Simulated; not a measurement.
# Ni2MnSb, HSE06: a self-consistent calculation at fixed positions

Program: an electronic-structure code (development build), plane waves with its own PAW datasets. The cell is strained, with displaced atoms. It was generated, and needn't be a real material.

## Input

Lengths are in Å, energies in eV and positions fractional. Keys for the starting density, mixing and convergence are left out.

```yaml
crystal:
  lattice:
    - [-0.131477, 3.048993, 3.003802]
    - [3.123401, -0.226737, 3.099062]
    - [2.90404, 2.924892, -0.007376]
  atoms:
    - { symbol: Ni, position: [0.231919, 0.262843, 0.248356], spin: 2.0 }
    - { symbol: Ni, position: [0.726455, 0.731481, 0.804086], spin: 2.0 }
    - { symbol: Mn, position: [0.48736, 0.518228, 0.492275], spin: 4.5 }
    - { symbol: Sb, position: [0.030542, 0.97793, 0.975392], spin: 0.0 }
kpoints:
  mp_grid: { grid: [3, 3, 3], shift: [0, 0, 0] }
magnetization:
  spin_polarized: true
scf:
  occupations: { method: fermi_dirac }
hamiltonian:
  pseudopotentials: { kind: paw }
  xc: hse06
basis:
  ecutwfc: 420
```

## Result

The hybrid ran on the mesh above. Its free energy and density were then corrected to a 5×5×5 mesh, by adding the change that a PBE run showed between the two meshes.

- Free energy: -22063.0818 eV per cell, -5515.7704 eV per atom (its zero depends on the PAW datasets)
- Valence electrons: 66
- k-points at the start of the run: 14
- Spin: collinear
- Total spin moment of the cell: about 4.4 μB

Electrons near each atom are the smooth valence density's integral over a sphere (radii in Å: Ni 1.38, Mn 1.40, Sb 1.40). The spheres may overlap, only waves up to 11 Å⁻¹ are summed, and the values aren't ionic charges. The spin moments are the program's own, from other spheres that don't overlap.

| Atom | Electrons | Spin moment, μB |
|---|---|---|
| Ni 1 | 17.83 | 0.16 |
| Ni 2 | 17.88 | 0.24 |
| Mn 3 | 14.24 | 4.02 |
| Sb 4 | 13.31 | -0.03 |

Long-wave Fourier components of the smooth valence density, as the integral over the cell of the density times exp(-iG·r), in electrons:

| h k l | d, Å | Re | Im |
|---|---|---|---|
| 0 1 0 | 3.759 | -4.19 | 2.72 |
| 1 0 0 | 3.608 | -1.91 | -2.91 |
| 0 0 1 | 3.421 | 3.59 | 0.12 |
| 1 1 1 | 3.411 | -3.11 | 0.87 |
| 1 0 1 | 3.084 | -7.96 | 1.96 |
| 0 1 1 | 3.064 | -8.27 | 6.01 |
| 1 1 0 | 3.053 | -7.76 | -4.96 |
| 1 -1 0 | 2.307 | 38.3 | 2.10 |
| 0 1 -1 | 2.204 | 36.2 | 2.55 |
| 1 2 1 | 2.191 | 37.1 | 0.73 |
| 2 1 1 | 2.137 | 36.3 | 2.72 |
| 1 0 -1 | 2.135 | 34.8 | 4.49 |
| 1 1 2 | 2.061 | 34.2 | -1.79 |
| 1 -1 1 | 1.940 | 3.68 | -3.02 |

This state isn't known to be the ground state. The atoms' spin moments are those before the correction to the finer mesh.
